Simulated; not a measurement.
# GeCu2Se4Cd, PBE: a self-consistent calculation at fixed positions

Program: an electronic-structure code (development build), plane waves with its own PAW datasets. The cell is strained, with displaced atoms. It was generated, and needn't be a real material.

## Input

Lengths are in Å, energies in eV and positions fractional. Keys for the starting density, mixing and convergence are left out.

```yaml
crystal:
  lattice:
    - [-0.003119, 5.547215, 0.004627]
    - [5.930367, -0.003119, -0.099345]
    - [3.05914, 2.767599, -5.495608]
  atoms:
    - { symbol: Ge, position: [0.539669, 0.486315, 0.019887] }
    - { symbol: Cu, position: [0.266884, 0.814066, 0.458115] }
    - { symbol: Cu, position: [0.764689, 0.258699, 0.526439] }
    - { symbol: Se, position: [0.353959, 0.405282, 0.724638] }
    - { symbol: Se, position: [0.63877, 0.175508, 0.254292] }
    - { symbol: Se, position: [0.904317, 0.867881, 0.723351] }
    - { symbol: Se, position: [0.103929, 0.581563, 0.339014] }
    - { symbol: Cd, position: [0.029123, 0.021738, 0.927757] }
kpoints:
  mp_grid: { grid: [4, 4, 4], shift: [0.0, 0.0, 0.0] }
magnetization:
  spin_polarized: false
scf:
  occupations: { method: gaussian, width: 0.0225 }
  lower_state_search: "off"
hamiltonian:
  pseudopotentials: { kind: paw }
  xc: pbe
basis:
  ecutwfc: 420
```

## Result

- Free energy: -47675.7053 eV per cell, -5959.4632 eV per atom (its zero depends on the PAW datasets)
- Energy extrapolated to zero smearing: -47675.7053 eV per cell
- Valence electrons: 136
- k-points at the start of the run: 36
- Spin: not polarised

Electrons near each atom are the smooth valence density's integral over a sphere (radii in Å: Ge 1.40, Cu 1.40, Se 1.40, Cd 1.40). The spheres may overlap, only waves up to 11 Å⁻¹ are summed, and the values aren't ionic charges.

| Atom | Electrons |
|---|---|
| Ge 1 | 13.12 |
| Cu 2 | 18.86 |
| Cu 3 | 18.77 |
| Se 4 | 15.14 |
| Se 5 | 15.40 |
| Se 6 | 15.40 |
| Se 7 | 15.20 |
| Cd 8 | 18.97 |

Long-wave Fourier components of the smooth valence density, as its integral over the cell times exp(-iG·r), in electrons:

| h k l | d, Å | Re | Im |
|---|---|---|---|
| 0 0 1 | 5.446 | -18.5 | 6.20 |
| 0 1 1 | 5.283 | 3.25 | 3.73 |
| 0 1 0 | 5.133 | 2.83 | -7.83 |
| 1 0 0 | 4.946 | 9.97 | -1.18 |
| 1 0 1 | 4.940 | -1.29 | 16.2 |
| 1 -1 0 | 4.052 | -6.15 | -8.47 |
| 1 1 1 | 4.048 | -6.27 | -0.97 |
| 1 -1 -1 | 3.290 | 57.5 | -50.1 |
| 1 1 2 | 3.284 | 42.2 | -44.3 |
| 1 1 0 | 3.215 | 53.3 | 28.0 |
| 1 -1 1 | 3.213 | 49.5 | 47.3 |
| 0 1 2 | 3.144 | -10.0 | 9.86 |
| 0 1 -1 | 3.050 | 3.49 | -11.1 |
| 1 0 -1 | 3.040 | -2.42 | -6.20 |

This state isn't known to be the ground state.
